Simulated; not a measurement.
# ZrCo3B2, a composed functional: a self-consistent calculation at fixed positions

Program: an electronic-structure code (development build), plane waves with its own PAW datasets. The cell is strained, with displaced atoms. It was generated, and needn't be a real material.

## Input

Lengths are in Å, energies in eV and positions fractional. Keys for the starting density, mixing and convergence are left out.

```yaml
crystal:
  lattice:
    - [2.478071, 4.300646, -0.16469]
    - [-2.441885, 4.279754, -0.061099]
    - [-0.064822, -0.081571, 2.968044]
  atoms:
    - { symbol: Zr, position: [0.015497, 0.980752, 0.048206] }
    - { symbol: Co, position: [0.506484, 0.475705, 0.520656] }
    - { symbol: Co, position: [0.473934, 0.021397, 0.459295] }
    - { symbol: Co, position: [0.002951, 0.505654, 0.46257] }
    - { symbol: B, position: [0.325957, 0.321121, 0.017362] }
    - { symbol: B, position: [0.649361, 0.630785, 0.952083] }
kpoints:
  mp_grid: { grid: [3, 3, 4], shift: [0, 0, 0] }
magnetization:
  spin_polarized: false
scf:
  occupations: { method: methfessel_paxton, width: 0.1423 }
hamiltonian:
  pseudopotentials: { kind: paw }
  xc:
    exchange: pbe
    correlation: pbe
    exx: { coeff: 0.298, omega: 0.231 }
basis:
  ecutwfc: 420
```

## Result

The hybrid ran on the mesh above. Its free energy and density were then corrected to a 4×4×6 mesh, by adding the change that a PBE run showed between the two meshes.

- Free energy: -19870.0503 eV per cell, -3311.6751 eV per atom (its zero depends on the PAW datasets)
- Valence electrons: 69
- k-points at the start of the run: 19
- Spin: not polarised

Electrons near each atom are the smooth valence density's integral over a sphere (radii in Å: Zr 1.40, Co 1.39, B 1.15). The spheres may overlap, only waves up to 11 Å⁻¹ are summed, and the values aren't ionic charges.

| Atom | Electrons |
|---|---|
| Zr 1 | 9.97 |
| Co 2 | 17.82 |
| Co 3 | 17.65 |
| Co 4 | 17.58 |
| B 5 | 3.34 |
| B 6 | 3.18 |

Long-wave Fourier components of the smooth valence density, as its integral over the cell times exp(-iG·r), in electrons:

| h k l | d, Å | Re | Im |
|---|---|---|---|
| 1 1 0 | 4.285 | -8.14 | 1.81 |
| 1 0 0 | 4.277 | -8.41 | -3.04 |
| 0 1 0 | 4.252 | -8.71 | -3.04 |
| 0 0 1 | 2.963 | -28.8 | -5.99 |
| 1 0 -1 | 2.512 | 15.6 | 3.81 |
| 1 1 -1 | 2.501 | 14.1 | -7.28 |
| 2 1 0 | 2.477 | -5.29 | 2.48 |
| 1 2 0 | 2.463 | -4.87 | -1.37 |
| 1 -1 0 | 2.458 | -4.85 | -6.82 |
| 0 1 1 | 2.443 | 14.1 | -0.06 |
| 0 1 -1 | 2.419 | 14.4 | 6.15 |
| 1 1 1 | 2.378 | 14.1 | 4.08 |
| 1 0 1 | 2.366 | 12.8 | -1.62 |
| 2 2 0 | 2.143 | 32.9 | 1.44 |

This state isn't known to be the ground state.
